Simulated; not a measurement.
# RbSiH4, r2SCAN: a self-consistent calculation at fixed positions

Program: an electronic-structure code (development build), plane waves with its own PAW datasets. The cell is a known structure type with other elements put in, then strained and with its atoms displaced. It was generated, and needn't be a real material.

## Input

Lengths are in Å, energies in eV and positions fractional. Keys for the starting density, mixing and convergence are left out.

```yaml
crystal:
  lattice:
    - [2.751771, 2.704015, 0.028835]
    - [2.709266, -2.659577, -0.052794]
    - [0.017451, -0.062161, -4.278711]
  atoms:
    - { symbol: Rb, position: [0.993323, 0.992464, 3.2e-05] }
    - { symbol: Si, position: [0.503001, 0.515864, 0.498297] }
    - { symbol: H, position: [0.523742, 0.258114, 0.675245] }
    - { symbol: H, position: [0.499163, 0.74256, 0.676214] }
    - { symbol: H, position: [0.247695, 0.503189, 0.328618] }
    - { symbol: H, position: [0.754486, 0.503379, 0.327723] }
kpoints:
  mp_grid: { grid: [5, 5, 4], shift: [0.5, 0.5, 0.5] }
magnetization:
  spin_polarized: false
scf:
  occupations: { method: gaussian, width: 0.1619 }
  lower_state_search: "off"
hamiltonian:
  pseudopotentials: { kind: paw }
  xc: r2scan
basis:
  ecutwfc: 500
```

## Result

- Free energy: -3974.6347 eV per cell, -662.4391 eV per atom (its zero depends on the PAW datasets)
- Energy extrapolated to zero smearing: -3974.6225 eV per cell
- Valence electrons: 17
- k-points at the start of the run: 50
- Spin: not polarised

Electrons near each atom are the smooth valence density's integral over a sphere (radii in Å: Rb 1.40, Si 1.40, H 0.66). The spheres may overlap, only waves up to 11 Å⁻¹ are summed, and the values aren't ionic charges.

| Atom | Electrons |
|---|---|
| Rb 1 | 7.58 |
| Si 2 | 5.43 |
| H 3 | 0.94 |
| H 4 | 0.97 |
| H 5 | 0.93 |
| H 6 | 0.93 |

Long-wave Fourier components of the smooth valence density, as its integral over the cell times exp(-iG·r), in electrons:

| h k l | d, Å | Re | Im |
|---|---|---|---|
| 0 0 1 | 4.277 | 2.17 | 0.00 |
| 1 0 0 | 3.857 | 1.89 | 0.39 |
| 0 1 0 | 3.795 | 1.78 | 0.47 |
| 1 0 -1 | 2.886 | 5.70 | 1.45 |
| 0 1 1 | 2.878 | 5.68 | 1.33 |
| 1 0 1 | 2.843 | 5.38 | -1.25 |
| 0 1 -1 | 2.801 | 5.39 | -1.16 |
| 1 1 0 | 2.730 | 4.60 | 0.21 |
| 1 -1 0 | 2.681 | 4.23 | 0.04 |
| 1 1 1 | 2.311 | 2.22 | 0.45 |
| 1 -1 -1 | 2.303 | 2.30 | -0.03 |
| 1 1 -1 | 2.292 | 2.16 | 0.11 |
| 1 -1 1 | 2.241 | 2.19 | -0.05 |
| 0 0 2 | 2.139 | 1.16 | 0.01 |

This state isn't known to be the ground state.
